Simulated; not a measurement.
# H4Ca8N4, a composed functional: a self-consistent calculation at fixed positions

Program: an electronic-structure code (development build), plane waves with its own PAW datasets. The cell is a slab in vacuum. It was generated, and needn't be a real material.

## Input

Lengths are in Å, energies in eV and positions fractional. Keys for the starting density, mixing and convergence are left out.

```yaml
crystal:
  lattice:
    - [7.170074, 0.0, 0.0]
    - [-3.572941, -6.180488, 0.0]
    - [0.0, 0.0, 15.605427]
  atoms:
    - { symbol: H, position: [0.276986, 0.649147, 0.32555] }
    - { symbol: H, position: [0.772117, 0.189349, 0.338959] }
    - { symbol: H, position: [0.304808, 0.199676, 0.343686] }
    - { symbol: H, position: [0.097255, 0.391296, 0.118979] }
    - { symbol: Ca, position: [0.24499, 0.671996, 0.04379] }
    - { symbol: Ca, position: [0.478147, 0.528914, 0.224092] }
    - { symbol: Ca, position: [0.28884, 0.167776, 0.040153] }
    - { symbol: Ca, position: [0.788026, 0.701482, 0.01617] }
    - { symbol: Ca, position: [0.797881, 0.240693, 0.061627] }
    - { symbol: Ca, position: [0.945618, 0.044488, 0.221703] }
    - { symbol: Ca, position: [0.510952, 0.081437, 0.243817] }
    - { symbol: Ca, position: [0.975718, 0.54781, 0.234243] }
    - { symbol: "N", position: [0.603362, 0.356019, 0.144897] }
    - { symbol: "N", position: [0.15222, 0.867302, 0.144674] }
    - { symbol: "N", position: [0.611152, 0.900354, 0.137144] }
    - { symbol: "N", position: [0.79536, 0.695834, 0.335627] }
kpoints:
  mp_grid: { grid: [3, 3, 1], shift: [0.5, 0.0, 0.0] }
magnetization:
  spin_polarized: false
scf:
  occupations: { method: gaussian, width: 0.1745 }
  lower_state_search: "off"
hamiltonian:
  pseudopotentials: { kind: paw }
  xc: { exchange: b88, correlation: lyp }
basis:
  ecutwfc: 420
```

## Result

- Free energy: -16186.5270 eV per cell, -1011.6579 eV per atom (its zero depends on the PAW datasets)
- Energy extrapolated to zero smearing: -16186.3709 eV per cell
- Valence electrons: 104
- k-points at the start of the run: 5
- Spin: not polarised

Electrons near each atom are the smooth valence density's integral over a sphere (radii in Å: H 0.66, Ca 1.40, N 1.02). The spheres may overlap, only waves up to 11 Å⁻¹ are summed, and the values aren't ionic charges.

| Atom | Electrons |
|---|---|
| H 1 | 0.59 |
| H 2 | 0.60 |
| H 3 | 0.55 |
| H 4 | 0.71 |
| Ca 5 | 8.54 |
| Ca 6 | 8.54 |
| Ca 7 | 8.48 |
| Ca 8 | 8.35 |
| Ca 9 | 8.67 |
| Ca 10 | 8.43 |
| Ca 11 | 8.55 |
| Ca 12 | 8.49 |
| N 13 | 4.73 |
| N 14 | 4.61 |
| N 15 | 4.61 |
| N 16 | 4.29 |

Long-wave Fourier components of the smooth valence density, as the integral over the cell of the density times exp(-iG·r), in electrons:

| h k l | d, Å | Re | Im |
|---|---|---|---|
| 0 0 1 | 15.605 | 47.5 | -67.4 |
| 0 0 2 | 7.803 | -10.6 | -33.8 |
| 1 0 0 | 6.207 | -0.80 | 8.24 |
| 1 -1 0 | 6.197 | -1.96 | -9.32 |
| 0 1 0 | 6.181 | -0.80 | 2.66 |
| 1 0 1 | 5.768 | 7.29 | 1.40 |
| 1 0 -1 | 5.768 | -7.06 | -3.03 |
| 1 -1 1 | 5.759 | -8.04 | -1.27 |
| 1 -1 -1 | 5.759 | 1.50 | -6.27 |
| 0 1 1 | 5.746 | 0.76 | -0.64 |
| 0 1 -1 | 5.746 | 0.55 | 0.23 |
| 0 0 3 | 5.202 | 4.68 | 0.32 |
| 1 0 2 | 4.858 | 1.65 | -2.88 |
| 1 0 -2 | 4.858 | 4.65 | -7.83 |

This state isn't known to be the ground state.
